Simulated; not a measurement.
# Cd4P6Au2, LDA with spin-orbit coupling: a self-consistent calculation at fixed positions

Program: an electronic-structure code (development build), plane waves with its own PAW datasets. The cell is a known structure type with other elements put in, at an estimated volume. It was generated, and needn't be a real material.

## Input

Lengths are in Å, energies in eV and positions fractional. Keys for the starting density, mixing and convergence are left out.

```yaml
crystal:
  lattice:
    - [3.873019, 4.357805, 0.0]
    - [3.873019, -4.357805, 0.0]
    - [1.291901, 0.0, -7.108852]
  atoms:
    - { symbol: Cd, position: [0.147, 0.853, 0.0] }
    - { symbol: Cd, position: [0.853, 0.147, 0.5] }
    - { symbol: Cd, position: [0.651, 0.357, 0.92] }
    - { symbol: Cd, position: [0.357, 0.651, 0.42] }
    - { symbol: P, position: [0.168, 0.092, 0.685] }
    - { symbol: P, position: [0.092, 0.168, 0.185] }
    - { symbol: P, position: [0.042, 0.458, 0.995] }
    - { symbol: P, position: [0.458, 0.042, 0.495] }
    - { symbol: P, position: [0.418, 0.338, 0.21] }
    - { symbol: P, position: [0.338, 0.418, 0.71] }
    - { symbol: Au, position: [0.623, 0.875, 0.93] }
    - { symbol: Au, position: [0.875, 0.623, 0.43] }
kpoints:
  mp_grid: { grid: [3, 3, 3], shift: [0.0, 0.0, 0.0] }
magnetization:
  noncollinear: true
  spin_orbit: true
scf:
  occupations: { method: fermi_dirac }
hamiltonian:
  pseudopotentials: { kind: paw_fr }
  xc: lda
basis:
  ecutwfc: 420
```

## Result

- Free energy: -62636.6346 eV per cell, -5219.7196 eV per atom (its zero depends on the PAW datasets)
- Energy extrapolated to zero smearing: -62636.6246 eV per cell
- Valence electrons: 148
- k-points at the start of the run: 10
- Spin: spinor wavefunctions, with every site's spin moment under 0.01 μB

Electrons near each atom are the smooth valence density's integral over a sphere (radii in Å: Cd 1.40, P 1.39, Au 1.40). The spheres may overlap, only waves up to 11 Å⁻¹ are summed, and the values aren't ionic charges.

| Atom | Electrons |
|---|---|
| Cd 1 | 19.05 |
| Cd 2 | 19.05 |
| Cd 3 | 19.02 |
| Cd 4 | 19.02 |
| P 5 | 5.03 |
| P 6 | 5.03 |
| P 7 | 4.80 |
| P 8 | 4.80 |
| P 9 | 4.78 |
| P 10 | 4.78 |
| Au 11 | 17.76 |
| Au 12 | 17.76 |

Long-wave Fourier components of the smooth valence density, as its integral over the cell times exp(-iG·r), in electrons:

| h k l | d, Å | Re | Im |
|---|---|---|---|
| 0 1 0 | 5.737 | -0.41 | 11.4 |
| 1 0 0 | 5.737 | -0.41 | 11.4 |
| 0 1 1 | 4.791 | 23.7 | 11.6 |
| 1 0 1 | 4.791 | -23.7 | -11.6 |
| 1 -1 0 | 4.358 | -12.7 | 0.00 |
| 0 1 -1 | 4.197 | 2.24 | -5.74 |
| 1 0 -1 | 4.197 | -2.24 | 5.74 |
| 1 1 0 | 3.811 | 28.0 | -1.88 |
| 1 -1 1 | 3.715 | 2.10 | -27.1 |
| 1 -1 -1 | 3.715 | -2.10 | -27.1 |
| 0 0 2 | 3.554 | 60.0 | 40.2 |
| 0 1 2 | 3.222 | -8.68 | -0.33 |
| 1 0 2 | 3.222 | -8.68 | -0.33 |
| 0 2 0 | 2.869 | -11.2 | 0.30 |

This state isn't known to be the ground state.
